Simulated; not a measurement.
# Pb4Au2, a composed functional: a self-consistent calculation at fixed positions

Program: an electronic-structure code (development build), plane waves with its own PAW datasets. The cell is a crystal's, with a point defect. It was generated, and needn't be a real material.

## Input

Lengths are in Å, energies in eV and positions fractional. Keys for the starting density, mixing and convergence are left out.

```yaml
crystal:
  lattice:
    - [-0.059522, 0.001396, 5.857604]
    - [3.719114, -3.937763, 2.889354]
    - [3.564276, 3.723404, -2.966443]
  atoms:
    - { symbol: Pb, position: [0.655793, 0.501988, 0.821183] }
    - { symbol: Pb, position: [0.14825, 0.197006, 0.508354] }
    - { symbol: Au, position: [0.337845, 0.497504, 0.175224] }
    - { symbol: Pb, position: [0.847017, 0.812545, 0.492842] }
    - { symbol: Pb, position: [0.252059, 0.001781, 0.00852] }
    - { symbol: Au, position: [0.741868, 0.004021, 0.991647] }
kpoints:
  mp_grid: { grid: [4, 4, 4], shift: [0.5, 0.0, 0.5] }
magnetization:
  spin_polarized: false
scf:
  occupations: { method: fermi_dirac }
  lower_state_search: "off"
hamiltonian:
  pseudopotentials: { kind: paw }
  xc: { exchange: pbe, correlation: none }
basis:
  ecutwfc: 420
```

## Result

- Free energy: -73108.7529 eV per cell, -12184.7921 eV per atom (its zero depends on the PAW datasets)
- Energy extrapolated to zero smearing: -73108.7048 eV per cell
- Valence electrons: 94
- k-points at the start of the run: 32
- Spin: not polarised

Electrons near each atom are the smooth valence density's integral over a sphere (radii in Å: Pb 1.40, Au 1.40). The spheres may overlap, only waves up to 11 Å⁻¹ are summed, and the values aren't ionic charges.

| Atom | Electrons |
|---|---|
| Pb 1 | 11.93 |
| Pb 2 | 11.98 |
| Au 3 | 17.68 |
| Pb 4 | 11.99 |
| Pb 5 | 12.12 |
| Au 6 | 17.81 |

Long-wave Fourier components of the smooth valence density, as its integral over the cell times exp(-iG·r), in electrons:

| h k l | d, Å | Re | Im |
|---|---|---|---|
| 0 1 0 | 5.430 | 7.92 | -0.88 |
| 0 0 1 | 5.127 | 17.0 | -4.09 |
| 1 1 -1 | 4.652 | -2.30 | 8.94 |
| 1 0 0 | 4.650 | -2.63 | 0.60 |
| 1 0 -1 | 4.609 | 0.78 | 0.51 |
| 1 1 0 | 4.516 | 1.46 | 9.63 |
| 0 1 -1 | 3.826 | 5.79 | -4.75 |
| 0 1 1 | 3.637 | 6.69 | 4.07 |
| 1 -1 0 | 2.998 | 24.0 | 8.63 |
| 1 2 -1 | 2.973 | 25.5 | 0.12 |
| 1 -1 -1 | 2.939 | -23.2 | 7.13 |
| 2 1 -1 | 2.928 | 14.4 | 0.14 |
| 1 1 -2 | 2.893 | -23.6 | 3.78 |
| 1 2 0 | 2.891 | -23.7 | 0.96 |

This state isn't known to be the ground state.
